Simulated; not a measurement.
# Li2Ti4O8, revPBE: a self-consistent calculation at fixed positions

Program: an electronic-structure code (development build), plane waves with its own PAW datasets. The cell matches entry 1001100 of the Crystallography Open Database, at 1.006 times its volume per atom.

## Input

Lengths are in Å, energies in eV and positions fractional. Keys for the starting density, mixing and convergence are left out.

```yaml
crystal:
  lattice:
    - [0.0, 4.204063, 4.204063]
    - [4.204063, 0.0, 4.204063]
    - [4.204063, 4.204063, 0.0]
  atoms:
    - { symbol: Li, position: [0.0, 0.0, 0.0] }
    - { symbol: Li, position: [0.25, 0.25, 0.25] }
    - { symbol: Ti, position: [0.625, 0.625, 0.625] }
    - { symbol: Ti, position: [0.125, 0.625, 0.625] }
    - { symbol: Ti, position: [0.625, 0.625, 0.125] }
    - { symbol: Ti, position: [0.625, 0.125, 0.625] }
    - { symbol: O, position: [0.39, 0.39, 0.39] }
    - { symbol: O, position: [0.42, 0.86, 0.86] }
    - { symbol: O, position: [0.39, 0.39, 0.83] }
    - { symbol: O, position: [0.86, 0.42, 0.86] }
    - { symbol: O, position: [0.83, 0.39, 0.39] }
    - { symbol: O, position: [0.86, 0.86, 0.86] }
    - { symbol: O, position: [0.39, 0.83, 0.39] }
    - { symbol: O, position: [0.86, 0.86, 0.42] }
kpoints:
  mp_grid: { grid: [4, 4, 4], shift: [0.0, 0.0, 0.0] }
magnetization:
  spin_polarized: false
scf:
  occupations: { method: fermi_dirac, width: 0.0821 }
  lower_state_search: "off"
hamiltonian:
  pseudopotentials: { kind: paw }
  xc: revpbe
basis:
  ecutwfc: 420
```

## Result

- Free energy: -14990.9795 eV per cell, -1070.7843 eV per atom (its zero depends on the PAW datasets)
- Energy extrapolated to zero smearing: -14990.9185 eV per cell
- Valence electrons: 102
- k-points at the start of the run: 8
- Spin: not polarised

Electrons near each atom are the smooth valence density's integral over a sphere (radii in Å: Li 1.40, Ti 1.40, O 0.95). The spheres may overlap, only waves up to 11 Å⁻¹ are summed, and the values aren't ionic charges.

| Atom | Electrons |
|---|---|
| Li 1 | 3.18 |
| Li 2 | 3.18 |
| Ti 3 | 11.94 |
| Ti 4 | 11.94 |
| Ti 5 | 11.94 |
| Ti 6 | 11.94 |
| O 7 | 5.79 |
| O 8 | 5.79 |
| O 9 | 5.79 |
| O 10 | 5.79 |
| O 11 | 5.79 |
| O 12 | 5.79 |
| O 13 | 5.79 |
| O 14 | 5.79 |

Long-wave Fourier components of the smooth valence density, as its integral over the cell times exp(-iG·r), in electrons:

| h k l | d, Å | Re | Im |
|---|---|---|---|
| 0 0 1 | 4.854 | -15.4 | 15.4 |
| 0 1 0 | 4.854 | -15.4 | 15.4 |
| 1 0 0 | 4.854 | -15.4 | 15.4 |
| 1 1 1 | 4.854 | -15.4 | -15.4 |
| 1 2 1 | 2.973 | 4.97 | 0.00 |
| 2 1 1 | 2.973 | 4.97 | 0.00 |
| 0 1 -1 | 2.973 | 4.97 | 0.00 |
| 1 0 -1 | 2.973 | 4.97 | 0.00 |
| 1 1 2 | 2.973 | 4.97 | 0.00 |
| 1 -1 0 | 2.973 | 4.97 | 0.00 |
| 0 1 2 | 2.535 | 9.45 | 9.45 |
| 0 2 1 | 2.535 | 9.45 | 9.45 |
| 1 0 2 | 2.535 | 9.45 | 9.45 |
| 1 1 -1 | 2.535 | 9.45 | -9.45 |

This state isn't known to be the ground state.
